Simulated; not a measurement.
# Pt5Sr, a composed functional: a self-consistent calculation at fixed positions

Program: an electronic-structure code (development build), plane waves with its own PAW datasets. The cell matches entry 1523823 of the Crystallography Open Database, at 1.039 times its volume per atom.

## Input

Lengths are in Å, energies in eV and positions fractional. Keys for the starting density, mixing and convergence are left out.

```yaml
crystal:
  lattice:
    - [5.466805, 0.0, 0.0]
    - [-2.733402, 4.734393, 0.0]
    - [0.0, 0.0, 4.420444]
  atoms:
    - { symbol: Pt, position: [0.5, 0.0, 0.5] }
    - { symbol: Pt, position: [0.5, 0.5, 0.5] }
    - { symbol: Pt, position: [0.0, 0.5, 0.5] }
    - { symbol: Pt, position: [0.3333, 0.6667, 0.0] }
    - { symbol: Pt, position: [0.6666, 0.3333, 0.0] }
    - { symbol: Sr, position: [0.0, 0.0, 0.0] }
kpoints:
  mp_grid: { grid: [2, 2, 3], shift: [0, 0, 0] }
magnetization:
  spin_polarized: false
scf:
  occupations: { method: fermi_dirac }
hamiltonian:
  pseudopotentials: { kind: paw }
  xc: { exchange: pbe, correlation: pbe, exx: { coeff: 0.131 } }
basis:
  ecutwfc: 420
```

## Result

The hybrid ran on the mesh above. Its free energy and density were then corrected to a 4×4×4 mesh, by adding the change that a PBE run showed between the two meshes.

- Free energy: -66162.2297 eV per cell, -11027.0383 eV per atom (its zero depends on the PAW datasets)
- Valence electrons: 100
- k-points at the start of the run: 6
- Spin: not polarised

Electrons near each atom are the smooth valence density's integral over a sphere (radii in Å: Pt 1.40, Sr 1.40). The spheres may overlap, only waves up to 11 Å⁻¹ are summed, and the values aren't ionic charges.

| Atom | Electrons |
|---|---|
| Pt 1 | 17.05 |
| Pt 2 | 17.04 |
| Pt 3 | 17.04 |
| Pt 4 | 17.03 |
| Pt 5 | 17.03 |
| Sr 6 | 8.06 |

Long-wave Fourier components of the smooth valence density, as its integral over the cell times exp(-iG·r), in electrons:

| h k l | d, Å | Re | Im |
|---|---|---|---|
| 0 1 0 | 4.734 | -22.1 | 0.00 |
| 1 0 0 | 4.734 | -22.1 | 0.00 |
| 1 -1 0 | 4.734 | -22.1 | 0.00 |
| 0 0 1 | 4.420 | -7.32 | 0.00 |
| 0 1 1 | 3.231 | 4.98 | 0.00 |
| 0 1 -1 | 3.231 | 4.98 | 0.00 |
| 1 0 1 | 3.231 | 4.98 | 0.00 |
| 1 0 -1 | 3.231 | 4.98 | 0.00 |
| 1 -1 1 | 3.231 | 4.98 | 0.00 |
| 1 -1 -1 | 3.231 | 4.98 | 0.00 |
| 1 1 0 | 2.733 | 13.7 | 0.01 |
| 1 -2 0 | 2.733 | 13.7 | 0.01 |
| 2 -1 0 | 2.733 | 13.7 | 0.01 |
| 0 2 0 | 2.367 | 19.7 | 0.00 |

This state isn't known to be the ground state.
